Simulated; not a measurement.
# VAs, PBE: a self-consistent calculation at fixed positions

Program: an electronic-structure code (development build), plane waves with its own PAW datasets. The cell is a known structure type with other elements put in, at an estimated volume. It was generated, and needn't be a real material.

## Input

Lengths are in Å, energies in eV and positions fractional. Keys for the starting density, mixing and convergence are left out.

```yaml
crystal:
  lattice:
    - [0.0, 2.597349, 2.597349]
    - [2.597349, 0.0, 2.597349]
    - [2.597349, 2.597349, 0.0]
  atoms:
    - { symbol: V, position: [0.0, 0.0, 0.0] }
    - { symbol: As, position: [0.5, 0.5, 0.5] }
kpoints:
  mp_grid: { grid: [6, 6, 6], shift: [0.0, 0.0, 0.0] }
magnetization:
  spin_polarized: false
scf:
  occupations: { method: cold, width: 0.1262 }
  lower_state_search: "off"
hamiltonian:
  pseudopotentials: { kind: paw }
  xc: pbe
basis:
  ecutwfc: 420
```

## Result

- Free energy: -7768.6717 eV per cell, -3884.3359 eV per atom (its zero depends on the PAW datasets)
- Energy extrapolated to zero smearing: -7768.6681 eV per cell
- Valence electrons: 28
- k-points at the start of the run: 16
- Spin: not polarised

Electrons near each atom are the smooth valence density's integral over a sphere (radii in Å: V 1.40, As 1.40). The spheres may overlap, only waves up to 11 Å⁻¹ are summed, and the values aren't ionic charges.

| Atom | Electrons |
|---|---|
| V 1 | 12.07 |
| As 2 | 14.25 |

Long-wave Fourier components of the smooth valence density, as the integral over the cell of the density times exp(-iG·r), in electrons:

| h k l | d, Å | Re | Im |
|---|---|---|---|
| 0 1 0 | 2.999 | -1.76 | 0.00 |
| 1 0 0 | 2.999 | -1.76 | 0.00 |
| 1 1 1 | 2.999 | -1.76 | 0.00 |
| 0 0 1 | 2.999 | -1.76 | 0.00 |
| 0 1 1 | 2.597 | 16.4 | 0.00 |
| 1 0 1 | 2.597 | 16.4 | 0.00 |
| 1 1 0 | 2.597 | 16.4 | 0.00 |
| 1 -1 0 | 1.837 | 11.7 | 0.00 |
| 1 2 1 | 1.837 | 11.7 | 0.00 |
| 2 1 1 | 1.837 | 11.7 | 0.00 |
| 0 1 -1 | 1.837 | 11.7 | 0.00 |
| 1 0 -1 | 1.837 | 11.7 | 0.00 |
| 1 1 2 | 1.837 | 11.7 | 0.00 |
| 0 2 1 | 1.566 | -1.28 | 0.00 |

This state isn't known to be the ground state.
